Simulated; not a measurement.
# Si4Hf4Pt4, PBE: a self-consistent calculation at fixed positions

Program: an electronic-structure code (development build), plane waves with its own PAW datasets. The cell is strained, with displaced atoms. It was generated, and needn't be a real material.

## Input

Lengths are in Å, energies in eV and positions fractional. Keys for the starting density, mixing and convergence are left out.

```yaml
crystal:
  lattice:
    - [6.501184, 0.022909, 0.094094]
    - [0.013583, 3.924593, -0.259291]
    - [0.107844, -0.501221, 8.011415]
  atoms:
    - { symbol: Si, position: [0.754414, 0.23211, 0.645269] }
    - { symbol: Si, position: [0.747028, 0.735752, 0.095708] }
    - { symbol: Si, position: [0.27485, 0.250712, 0.867644] }
    - { symbol: Si, position: [0.234562, 0.770679, 0.385748] }
    - { symbol: Hf, position: [0.019578, 0.260169, 0.171039] }
    - { symbol: Hf, position: [0.497885, 0.757615, 0.685966] }
    - { symbol: Hf, position: [0.530153, 0.200754, 0.303595] }
    - { symbol: Hf, position: [0.942596, 0.752113, 0.835319] }
    - { symbol: Pt, position: [0.155838, 0.255066, 0.589424] }
    - { symbol: Pt, position: [0.35497, 0.746954, 0.06477] }
    - { symbol: Pt, position: [0.633504, 0.235454, 0.946207] }
    - { symbol: Pt, position: [0.855157, 0.747339, 0.428825] }
kpoints:
  mp_grid: { grid: [3, 5, 3], shift: [0.0, 0.0, 0.5] }
magnetization:
  spin_polarized: false
scf:
  occupations: { method: fermi_dirac }
  lower_state_search: "off"
hamiltonian:
  pseudopotentials: { kind: paw }
  xc: pbe
basis:
  ecutwfc: 420
```

## Result

- Free energy: -115530.5467 eV per cell, -9627.5456 eV per atom (its zero depends on the PAW datasets)
- Energy extrapolated to zero smearing: -115530.4758 eV per cell
- Valence electrons: 192
- k-points at the start of the run: 23
- Spin: not polarised

Electrons near each atom are the smooth valence density's integral over a sphere (radii in Å: Si 1.40, Hf 1.40, Pt 1.40). The spheres may overlap, only waves up to 11 Å⁻¹ are summed, and the values aren't ionic charges.

| Atom | Electrons |
|---|---|
| Si 1 | 3.79 |
| Si 2 | 4.08 |
| Si 3 | 3.87 |
| Si 4 | 3.65 |
| Hf 5 | 23.93 |
| Hf 6 | 24.07 |
| Hf 7 | 23.93 |
| Hf 8 | 24.10 |
| Pt 9 | 17.13 |
| Pt 10 | 17.18 |
| Pt 11 | 17.42 |
| Pt 12 | 17.06 |

Long-wave Fourier components of the smooth valence density, as the integral over the cell of the density times exp(-iG·r), in electrons:

| h k l | d, Å | Re | Im |
|---|---|---|---|
| 0 0 1 | 7.958 | 8.75 | 0.61 |
| 1 0 0 | 6.499 | -3.14 | 8.20 |
| 1 0 1 | 5.106 | 1.38 | 0.74 |
| 1 0 -1 | 4.965 | 5.31 | 2.62 |
| 0 0 2 | 3.979 | -16.6 | -4.03 |
| 0 1 0 | 3.901 | 6.69 | 1.13 |
| 0 1 -1 | 3.695 | 41.4 | 1.27 |
| 1 0 2 | 3.438 | -28.4 | -0.48 |
| 1 1 0 | 3.359 | -14.8 | 1.70 |
| 1 0 -2 | 3.351 | 38.2 | -4.19 |
| 0 1 1 | 3.337 | -43.5 | -4.50 |
| 1 -1 0 | 3.330 | -1.95 | 2.84 |
| 2 0 0 | 3.250 | 49.8 | 1.80 |
| 1 -1 1 | 3.218 | -25.1 | 12.6 |

This state isn't known to be the ground state.
